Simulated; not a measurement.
# Hg4O2F2Cl2, PBE: a self-consistent calculation at fixed positions

Program: an electronic-structure code (development build), plane waves with its own PAW datasets. The cell is a known structure type with other elements put in, at an estimated volume. It was generated, and needn't be a real material.

## Input

Lengths are in Å, energies in eV and positions fractional. Keys for the starting density, mixing and convergence are left out.

```yaml
crystal:
  lattice:
    - [-5.560473, 0.0, 0.0]
    - [0.0, -5.560473, 0.0]
    - [0.0, 2.780236, 6.095042]
  atoms:
    - { symbol: Hg, position: [0.7771, 0.89635, 0.2927] }
    - { symbol: Hg, position: [0.2229, 0.39635, 0.2927] }
    - { symbol: Hg, position: [0.7771, 0.60365, 0.7073] }
    - { symbol: Hg, position: [0.2229, 0.10365, 0.7073] }
    - { symbol: O, position: [0.0, 0.25, 0.5] }
    - { symbol: O, position: [0.0, 0.75, 0.5] }
    - { symbol: F, position: [0.5, 0.25, 0.5] }
    - { symbol: F, position: [0.5, 0.75, 0.5] }
    - { symbol: Cl, position: [0.7742, 0.25, 0.0] }
    - { symbol: Cl, position: [0.2258, 0.75, 0.0] }
kpoints:
  mp_grid: { grid: [3, 4, 3], shift: [0.5, 0.0, 0.5] }
magnetization:
  spin_polarized: false
scf:
  occupations: { method: fermi_dirac }
  lower_state_search: "off"
hamiltonian:
  pseudopotentials: { kind: paw }
  xc: pbe
basis:
  ecutwfc: 420
```

## Result

- Free energy: -60158.4517 eV per cell, -6015.8452 eV per atom (its zero depends on the PAW datasets)
- Energy extrapolated to zero smearing: -60158.4226 eV per cell
- Valence electrons: 120
- k-points at the start of the run: 14
- Spin: not polarised

Electrons near each atom are the smooth valence density's integral over a sphere (radii in Å: Hg 1.40, O 0.95, F 0.96, Cl 1.28). The spheres may overlap, only waves up to 11 Å⁻¹ are summed, and the values aren't ionic charges.

| Atom | Electrons |
|---|---|
| Hg 1 | 18.37 |
| Hg 2 | 18.37 |
| Hg 3 | 18.37 |
| Hg 4 | 18.37 |
| O 5 | 5.52 |
| O 6 | 5.52 |
| F 7 | 6.64 |
| F 8 | 6.64 |
| Cl 9 | 6.07 |
| Cl 10 | 6.07 |

Long-wave Fourier components of the smooth valence density, as its integral over the cell times exp(-iG·r), in electrons:

| h k l | d, Å | Re | Im |
|---|---|---|---|
| 0 0 1 | 6.095 | -31.3 | 0.00 |
| 1 0 0 | 5.561 | 11.4 | 0.00 |
| 1 0 1 | 4.108 | 0.83 | 0.00 |
| 1 0 -1 | 4.108 | 0.83 | 0.00 |
| 1 1 0 | 3.742 | -25.6 | 0.00 |
| 1 1 -1 | 3.742 | -25.6 | 0.00 |
| 1 -1 0 | 3.742 | 25.6 | 0.00 |
| 1 -1 1 | 3.742 | 25.6 | 0.00 |
| 0 0 2 | 3.047 | -16.4 | 0.00 |
| 1 1 1 | 2.826 | 49.6 | 0.00 |
| 1 1 -2 | 2.826 | 49.6 | 0.00 |
| 1 -1 2 | 2.826 | -49.6 | 0.00 |
| 1 -1 -1 | 2.826 | -49.6 | 0.00 |
| 0 2 -1 | 2.780 | -34.0 | 0.00 |

This state isn't known to be the ground state.
